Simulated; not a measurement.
# KCl, r2SCAN: a self-consistent calculation at fixed positions

Program: an electronic-structure code (development build), plane waves with its own PAW datasets. The cell is a known structure type with other elements put in, at an estimated volume, with no exact symmetry. It was generated, and needn't be a real material.

## Input

Lengths are in Å, energies in eV and positions fractional. Keys for the starting density, mixing and convergence are left out.

```yaml
crystal:
  lattice:
    - [-0.00564794, 3.16614306, 3.2052139]
    - [3.15964965, 0.02801492, 3.17155103]
    - [3.1522814, 3.12511296, 0.03538216]
  atoms:
    - { symbol: K, position: [0.933854, 0.042274, 0.008761] }
    - { symbol: Cl, position: [0.504689, 0.466177, 0.485919] }
kpoints:
  mp_grid: { grid: [5, 5, 5], shift: [0.0, 0.5, 0.5] }
magnetization:
  spin_polarized: false
scf:
  occupations: { method: fermi_dirac }
  lower_state_search: "off"
hamiltonian:
  pseudopotentials: { kind: paw }
  xc: r2scan
basis:
  ecutwfc: 500
```

## Result

- Free energy: -2630.3787 eV per cell, -1315.1894 eV per atom (its zero depends on the PAW datasets)
- Energy extrapolated to zero smearing: -2630.3787 eV per cell
- Valence electrons: 16
- k-points at the start of the run: 63
- Spin: not polarised

Electrons near each atom are the smooth valence density's integral over a sphere (radii in Å: K 1.40, Cl 1.28). The spheres may overlap, only waves up to 11 Å⁻¹ are summed, and the values aren't ionic charges.

| Atom | Electrons |
|---|---|
| K 1 | 7.84 |
| Cl 2 | 6.25 |

Long-wave Fourier components of the smooth valence density, as its integral over the cell times exp(-iG·r), in electrons:

| h k l | d, Å | Re | Im |
|---|---|---|---|
| 1 0 0 | 3.672 | 0.85 | 2.53 |
| 1 1 1 | 3.663 | 1.50 | -0.66 |
| 0 1 0 | 3.620 | 1.27 | -2.49 |
| 0 0 1 | 3.609 | 1.38 | -0.72 |
| 1 1 0 | 3.170 | 9.05 | 1.50 |
| 0 1 1 | 3.159 | 8.69 | -0.51 |
| 1 0 1 | 3.131 | 8.71 | 2.07 |
| 2 1 1 | 2.252 | 5.06 | 2.23 |
| 1 2 1 | 2.238 | 5.23 | 0.30 |
| 1 0 -1 | 2.237 | 5.10 | 1.38 |
| 1 -1 0 | 2.228 | 4.61 | 1.77 |
| 1 1 2 | 2.219 | 5.28 | 0.81 |
| 0 1 -1 | 2.204 | 5.25 | -0.49 |
| 2 1 0 | 1.921 | 1.17 | 1.29 |

This state isn't known to be the ground state.
